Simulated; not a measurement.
# YPb3, PBE: a self-consistent calculation at fixed positions

Program: an electronic-structure code (development build), plane waves with its own PAW datasets. The cell is strained, with displaced atoms. It was generated, and needn't be a real material.

## Input

Lengths are in Å, energies in eV and positions fractional. Keys for the starting density, mixing and convergence are left out.

```yaml
crystal:
  lattice:
    - [4.872912, -0.00219, -0.000973]
    - [-0.00219, 4.872795, -0.002393]
    - [-0.000973, -0.002393, 4.875554]
  atoms:
    - { symbol: "Y", position: [0.969296, 0.991663, 0.027592] }
    - { symbol: Pb, position: [0.031991, 0.504719, 0.535872] }
    - { symbol: Pb, position: [0.47083, 0.98632, 0.553327] }
    - { symbol: Pb, position: [0.490352, 0.517155, 0.999868] }
kpoints:
  mp_grid: { grid: [4, 4, 4], shift: [0.5, 0.5, 0.5] }
magnetization:
  spin_polarized: false
scf:
  occupations: { method: fermi_dirac }
  lower_state_search: "off"
hamiltonian:
  pseudopotentials: { kind: paw }
  xc: pbe
basis:
  ecutwfc: 420
```

## Result

- Free energy: -39568.9134 eV per cell, -9892.2284 eV per atom (its zero depends on the PAW datasets)
- Energy extrapolated to zero smearing: -39568.8634 eV per cell
- Valence electrons: 53
- k-points at the start of the run: 32
- Spin: not polarised

Electrons near each atom are the smooth valence density's integral over a sphere (radii in Å: Y 1.40, Pb 1.40). The spheres may overlap, only waves up to 11 Å⁻¹ are summed, and the values aren't ionic charges.

| Atom | Electrons |
|---|---|
| Y 1 | 8.79 |
| Pb 2 | 12.07 |
| Pb 3 | 12.07 |
| Pb 4 | 12.07 |

Long-wave Fourier components of the smooth valence density, as its integral over the cell times exp(-iG·r), in electrons:

| h k l | d, Å | Re | Im |
|---|---|---|---|
| 0 0 1 | 4.876 | -2.13 | 4.58 |
| 1 0 0 | 4.873 | -3.05 | -3.23 |
| 0 1 0 | 4.873 | -2.86 | 2.81 |
| 0 1 -1 | 3.448 | -2.12 | 0.42 |
| 1 0 -1 | 3.447 | -4.09 | 5.61 |
| 1 -1 0 | 3.447 | -2.61 | 2.87 |
| 1 0 1 | 3.446 | -1.92 | 1.86 |
| 0 1 1 | 3.445 | -2.60 | 0.19 |
| 1 1 0 | 3.444 | -2.26 | 0.74 |
| 1 -1 1 | 2.815 | 24.9 | -3.31 |
| 1 1 -1 | 2.814 | 24.0 | 5.54 |
| 1 -1 -1 | 2.814 | 24.7 | 5.92 |
| 1 1 1 | 2.812 | 24.9 | -3.47 |
| 0 0 2 | 2.438 | 19.3 | -7.43 |

This state isn't known to be the ground state.
